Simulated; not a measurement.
# PtK2Gd6, a composed functional: a self-consistent calculation at fixed positions

Program: an electronic-structure code (development build), plane waves with its own PAW datasets. The cell is a known structure type with other elements put in, at an estimated volume. It was generated, and needn't be a real material.

## Input

Lengths are in Å, energies in eV and positions fractional. Keys for the starting density, mixing and convergence are left out.

```yaml
crystal:
  lattice:
    - [0.0, 4.90845129, 4.90845129]
    - [4.90845129, 0.0, 4.90845129]
    - [4.90845129, 4.90845129, 0.0]
  atoms:
    - { symbol: Pt, position: [0.0, 0.0, 0.0] }
    - { symbol: K, position: [0.25, 0.25, 0.25] }
    - { symbol: K, position: [0.75, 0.75, 0.75] }
    - { symbol: Gd, position: [0.7437, 0.2563, 0.2563] }
    - { symbol: Gd, position: [0.2563, 0.7437, 0.2563] }
    - { symbol: Gd, position: [0.2563, 0.7437, 0.7437] }
    - { symbol: Gd, position: [0.7437, 0.2563, 0.7437] }
    - { symbol: Gd, position: [0.2563, 0.2563, 0.7437] }
    - { symbol: Gd, position: [0.7437, 0.7437, 0.2563] }
kpoints:
  mp_grid: { grid: [3, 3, 3], shift: [0.0, 0.0, 0.0] }
magnetization:
  spin_polarized: false
scf:
  occupations: { method: fermi_dirac }
  lower_state_search: "off"
hamiltonian:
  pseudopotentials: { kind: paw }
  xc: { exchange: slater, correlation: pbe }
basis:
  ecutwfc: 420
```

## Result

- Free energy: -69382.8320 eV per cell, -7709.2036 eV per atom (its zero depends on the PAW datasets)
- Energy extrapolated to zero smearing: -69380.5107 eV per cell
- Valence electrons: 144
- k-points at the start of the run: 4
- Spin: not polarised

Electrons near each atom are the smooth valence density's integral over a sphere (radii in Å: Pt 1.40, K 1.40, Gd 1.40). The spheres may overlap, only waves up to 11 Å⁻¹ are summed, and the values aren't ionic charges.

| Atom | Electrons |
|---|---|
| Pt 1 | 17.70 |
| K 2 | 8.00 |
| K 3 | 8.00 |
| Gd 4 | 16.09 |
| Gd 5 | 16.09 |
| Gd 6 | 16.09 |
| Gd 7 | 16.09 |
| Gd 8 | 16.09 |
| Gd 9 | 16.09 |

Long-wave Fourier components of the smooth valence density, as its integral over the cell times exp(-iG·r), in electrons:

| h k l | d, Å | Re | Im |
|---|---|---|---|
| 0 0 1 | 5.668 | 12.0 | 0.00 |
| 0 1 0 | 5.668 | 12.0 | 0.00 |
| 1 0 0 | 5.668 | 12.0 | 0.00 |
| 1 1 1 | 5.668 | 12.0 | 0.00 |
| 0 1 1 | 4.909 | 29.6 | 0.00 |
| 1 0 1 | 4.909 | 29.6 | 0.00 |
| 1 1 0 | 4.909 | 29.6 | 0.00 |
| 0 1 -1 | 3.471 | 0.15 | 0.00 |
| 1 0 -1 | 3.471 | 0.15 | 0.00 |
| 1 1 2 | 3.471 | 0.15 | 0.00 |
| 1 2 1 | 3.471 | 0.15 | 0.00 |
| 1 -1 0 | 3.471 | 0.15 | 0.00 |
| 2 1 1 | 3.471 | 0.15 | 0.00 |
| 0 1 2 | 2.960 | 11.4 | 0.00 |

This state isn't known to be the ground state.
